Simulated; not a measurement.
# Hf2C2Se2, r2SCAN: a self-consistent calculation at fixed positions

Program: an electronic-structure code (development build), plane waves with its own PAW datasets. The cell is a known structure type with other elements put in, at an estimated volume. It was generated, and needn't be a real material.

## Input

Lengths are in Å, energies in eV and positions fractional. Keys for the starting density, mixing and convergence are left out.

```yaml
crystal:
  lattice:
    - [3.427634, 0.0, 0.0]
    - [0.0, 3.427634, 0.0]
    - [0.0, 0.0, 7.856175]
  atoms:
    - { symbol: Hf, position: [0.0, 0.5, 0.259] }
    - { symbol: Hf, position: [0.5, 0.0, 0.741] }
    - { symbol: C, position: [0.0, 0.0, 0.0] }
    - { symbol: C, position: [0.5, 0.5, 0.0] }
    - { symbol: Se, position: [0.0, 0.5, 0.615] }
    - { symbol: Se, position: [0.5, 0.0, 0.385] }
kpoints:
  mp_grid: { grid: [5, 5, 3], shift: [0.0, 0.0, 0.5] }
magnetization:
  spin_polarized: false
scf:
  occupations: { method: gaussian, width: 0.035 }
  lower_state_search: "off"
hamiltonian:
  pseudopotentials: { kind: paw }
  xc: r2scan
basis:
  ecutwfc: 500
```

## Result

- Free energy: -42924.9479 eV per cell, -7154.1580 eV per atom (its zero depends on the PAW datasets)
- Energy extrapolated to zero smearing: -42924.9462 eV per cell
- Valence electrons: 92
- k-points at the start of the run: 12
- Spin: not polarised

Electrons near each atom are the smooth valence density's integral over a sphere (radii in Å: Hf 1.40, C 1.06, Se 1.40). The spheres may overlap, only waves up to 11 Å⁻¹ are summed, and the values aren't ionic charges.

| Atom | Electrons |
|---|---|
| Hf 1 | 24.05 |
| Hf 2 | 24.05 |
| C 3 | 3.25 |
| C 4 | 3.25 |
| Se 5 | 15.53 |
| Se 6 | 15.53 |

Long-wave Fourier components of the smooth valence density, as its integral over the cell times exp(-iG·r), in electrons:

| h k l | d, Å | Re | Im |
|---|---|---|---|
| 0 0 1 | 7.856 | -17.7 | 0.00 |
| 0 0 2 | 3.928 | -31.0 | 0.00 |
| 0 1 1 | 3.142 | 0.00 | 20.8 |
| 0 1 -1 | 3.142 | 0.00 | -20.8 |
| 1 0 1 | 3.142 | 0.00 | -20.8 |
| 1 0 -1 | 3.142 | 0.00 | 20.8 |
| 0 0 3 | 2.619 | 20.2 | 0.00 |
| 0 1 2 | 2.583 | 0.00 | 15.9 |
| 0 1 -2 | 2.583 | 0.00 | -15.9 |
| 1 0 2 | 2.583 | 0.00 | -15.9 |
| 1 0 -2 | 2.583 | 0.00 | 15.9 |
| 1 1 0 | 2.424 | -44.8 | 0.00 |
| 1 -1 0 | 2.424 | -44.8 | 0.00 |
| 1 1 1 | 2.316 | 18.2 | 0.00 |

This state isn't known to be the ground state.
